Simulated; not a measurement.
# Pd5Ce, r2SCAN: a self-consistent calculation at fixed positions

Program: an electronic-structure code (development build), plane waves with its own PAW datasets. The cell is strained, with displaced atoms. It was generated, and needn't be a real material.

## Input

Lengths are in Å, energies in eV and positions fractional. Keys for the starting density, mixing and convergence are left out.

```yaml
crystal:
  lattice:
    - [2.614828, 4.583854, -0.030639]
    - [-2.622113, 4.58806, -0.011698]
    - [-0.014724, -0.019003, 4.117476]
  atoms:
    - { symbol: Pd, position: [0.308227, 0.336182, 0.993157] }
    - { symbol: Pd, position: [0.648355, 0.71693, 0.068249] }
    - { symbol: Ce, position: [0.999586, 0.948176, 0.942213] }
    - { symbol: Pd, position: [0.464395, 0.519592, 0.480339] }
    - { symbol: Pd, position: [0.501822, 0.999755, 0.507166] }
    - { symbol: Pd, position: [0.977807, 0.547606, 0.500149] }
kpoints:
  mp_grid: { grid: [4, 4, 5], shift: [0.5, 0.0, 0.0] }
magnetization:
  spin_polarized: false
scf:
  occupations: { method: fermi_dirac }
  lower_state_search: standard
hamiltonian:
  pseudopotentials: { kind: paw }
  xc: r2scan
basis:
  ecutwfc: 500
```

## Result

- Free energy: -41518.8728 eV per cell, -6919.8121 eV per atom (its zero depends on the PAW datasets)
- Energy extrapolated to zero smearing: -41518.7646 eV per cell
- Valence electrons: 102
- k-points at the start of the run: 40
- Spin: not polarised

Electrons near each atom are the smooth valence density's integral over a sphere (radii in Å: Pd 1.40, Ce 1.40). The spheres may overlap, only waves up to 11 Å⁻¹ are summed, and the values aren't ionic charges.

| Atom | Electrons |
|---|---|
| Pd 1 | 17.70 |
| Pd 2 | 17.97 |
| Ce 3 | 9.36 |
| Pd 4 | 17.66 |
| Pd 5 | 17.91 |
| Pd 6 | 17.86 |

Long-wave Fourier components of the smooth valence density, as its integral over the cell times exp(-iG·r), in electrons:

| h k l | d, Å | Re | Im |
|---|---|---|---|
| 1 1 0 | 4.586 | -26.4 | 7.09 |
| 0 1 0 | 4.551 | -17.6 | 10.5 |
| 1 0 0 | 4.545 | -21.1 | -3.00 |
| 0 0 1 | 4.117 | -8.84 | -3.86 |
| 1 1 -1 | 3.078 | 6.07 | -3.04 |
| 1 0 -1 | 3.068 | 1.22 | -6.92 |
| 0 1 1 | 3.056 | 11.8 | 1.15 |
| 0 1 -1 | 3.051 | 2.08 | -7.45 |
| 1 1 1 | 3.050 | -3.01 | 2.02 |
| 1 0 1 | 3.035 | 9.30 | 3.72 |
| 1 2 0 | 2.642 | 10.5 | -6.03 |
| 2 1 0 | 2.638 | 13.6 | -0.06 |
| 1 -1 0 | 2.618 | 12.7 | 4.26 |
| 2 2 0 | 2.293 | 24.7 | 0.50 |

This state isn't known to be the ground state.
